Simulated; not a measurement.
# MnCo2Sn, PBE: a self-consistent calculation at fixed positions

Program: an electronic-structure code (development build), plane waves with its own PAW datasets. The cell is a known structure type with other elements put in, then strained and with its atoms displaced. It was generated, and needn't be a real material.

## Input

Lengths are in Å, energies in eV and positions fractional. Keys for the starting density, mixing and convergence are left out.

```yaml
crystal:
  lattice:
    - [0.012096, 3.028401, 2.995669]
    - [3.024197, -0.004143, 3.011909]
    - [3.008609, 3.029053, 0.011444]
  atoms:
    - { symbol: Mn, position: [0.505634, 0.473785, 0.472879] }
    - { symbol: Co, position: [0.238434, 0.269159, 0.252712] }
    - { symbol: Co, position: [0.761374, 0.698591, 0.773498] }
    - { symbol: Sn, position: [0.996475, 0.037056, 0.979705] }
kpoints:
  mp_grid: { grid: [5, 5, 5], shift: [0.0, 0.5, 0.0] }
magnetization:
  spin_polarized: false
scf:
  occupations: { method: fermi_dirac }
  lower_state_search: "off"
hamiltonian:
  pseudopotentials: { kind: paw }
  xc: pbe
basis:
  ecutwfc: 420
```

## Result

- Free energy: -20173.7205 eV per cell, -5043.4301 eV per atom (its zero depends on the PAW datasets)
- Energy extrapolated to zero smearing: -20173.5245 eV per cell
- Valence electrons: 63
- k-points at the start of the run: 63
- Spin: not polarised

Electrons near each atom are the smooth valence density's integral over a sphere (radii in Å: Mn 1.40, Co 1.39, Sn 1.40). The spheres may overlap, only waves up to 11 Å⁻¹ are summed, and the values aren't ionic charges.

| Atom | Electrons |
|---|---|
| Mn 1 | 14.60 |
| Co 2 | 16.85 |
| Co 3 | 16.91 |
| Sn 4 | 12.66 |

Long-wave Fourier components of the smooth valence density, as the integral over the cell of the density times exp(-iG·r), in electrons:

| h k l | d, Å | Re | Im |
|---|---|---|---|
| 0 1 0 | 3.493 | -8.21 | -4.60 |
| 1 1 1 | 3.487 | 0.62 | -4.08 |
| 0 0 1 | 3.469 | -0.30 | -0.89 |
| 1 0 0 | 3.468 | -0.19 | 0.61 |
| 1 0 1 | 3.031 | -6.56 | 4.74 |
| 0 1 1 | 3.010 | -7.03 | 2.12 |
| 1 1 0 | 2.998 | -6.56 | -2.93 |
| 1 -1 0 | 2.137 | 32.5 | -2.11 |
| 1 1 2 | 2.135 | 32.9 | 2.58 |
| 1 2 1 | 2.134 | 31.5 | 4.13 |
| 0 1 -1 | 2.133 | 32.2 | 1.52 |
| 2 1 1 | 2.130 | 33.4 | 2.14 |
| 1 0 -1 | 2.115 | 33.2 | -0.53 |
| 1 -1 1 | 1.828 | 3.58 | 0.75 |

This state isn't known to be the ground state. Spin polarisation was switched off, and a magnetic state may lie much lower.
